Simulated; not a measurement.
# NaCd4As3, a composed functional: a self-consistent calculation at fixed positions

Program: an electronic-structure code (development build), plane waves with its own PAW datasets. The cell matches entry 4326071 of the Crystallography Open Database, at 1.047 times its volume per atom.

## Input

Lengths are in Å, energies in eV and positions fractional. Keys for the starting density, mixing and convergence are left out.

```yaml
crystal:
  lattice:
    - [2.261735, 3.917434, 0.0]
    - [-2.261735, 3.917434, 0.0]
    - [0.0, -2.611623, 11.400576]
  atoms:
    - { symbol: Na, position: [0.5, 0.5, 0.5] }
    - { symbol: Cd, position: [0.09568, 0.09568, 0.28704] }
    - { symbol: Cd, position: [0.90432, 0.90432, 0.71296] }
    - { symbol: Cd, position: [0.29908, 0.29908, 0.89724] }
    - { symbol: Cd, position: [0.70092, 0.70092, 0.10276] }
    - { symbol: As, position: [0.22053, 0.22053, 0.66159] }
    - { symbol: As, position: [0.77947, 0.77947, 0.33841] }
    - { symbol: As, position: [0.0, 0.0, 0.0] }
kpoints:
  mp_grid: { grid: [5, 5, 2], shift: [0.5, 0.5, 0.0] }
magnetization:
  spin_polarized: false
scf:
  occupations: { method: fermi_dirac }
  lower_state_search: "off"
hamiltonian:
  pseudopotentials: { kind: paw }
  xc: { exchange: { rpbe: 0.62, pbe: 0.38 }, correlation: pbe }
basis:
  ecutwfc: 420
```

## Result

- Free energy: -49107.4541 eV per cell, -6138.4318 eV per atom (its zero depends on the PAW datasets)
- Energy extrapolated to zero smearing: -49107.4496 eV per cell
- Valence electrons: 134
- k-points at the start of the run: 18
- Spin: not polarised

Electrons near each atom are the smooth valence density's integral over a sphere (radii in Å: Na 1.40, Cd 1.40, As 1.40). The spheres may overlap, only waves up to 11 Å⁻¹ are summed, and the values aren't ionic charges.

| Atom | Electrons |
|---|---|
| Na 1 | 8.21 |
| Cd 2 | 18.73 |
| Cd 3 | 18.73 |
| Cd 4 | 18.67 |
| Cd 5 | 18.67 |
| As 6 | 14.07 |
| As 7 | 14.07 |
| As 8 | 13.98 |

Long-wave Fourier components of the smooth valence density, as its integral over the cell times exp(-iG·r), in electrons:

| h k l | d, Å | Re | Im |
|---|---|---|---|
| 0 0 1 | 11.401 | 12.4 | 0.00 |
| 0 0 2 | 5.700 | -12.4 | 0.00 |
| 0 1 0 | 3.892 | 24.9 | 0.00 |
| 1 0 0 | 3.892 | 24.9 | 0.00 |
| 1 1 -1 | 3.892 | 24.9 | 0.00 |
| 0 1 -1 | 3.818 | -16.8 | 0.00 |
| 1 0 -1 | 3.818 | -16.8 | 0.00 |
| 1 1 0 | 3.818 | -16.8 | 0.00 |
| 0 0 3 | 3.800 | 36.1 | 0.00 |
| 0 1 1 | 3.561 | 22.6 | 0.00 |
| 1 0 1 | 3.561 | 22.6 | 0.00 |
| 1 1 -2 | 3.561 | 22.5 | 0.00 |
| 0 1 -2 | 3.399 | -36.4 | 0.00 |
| 1 0 -2 | 3.399 | -36.4 | 0.00 |

This state isn't known to be the ground state.
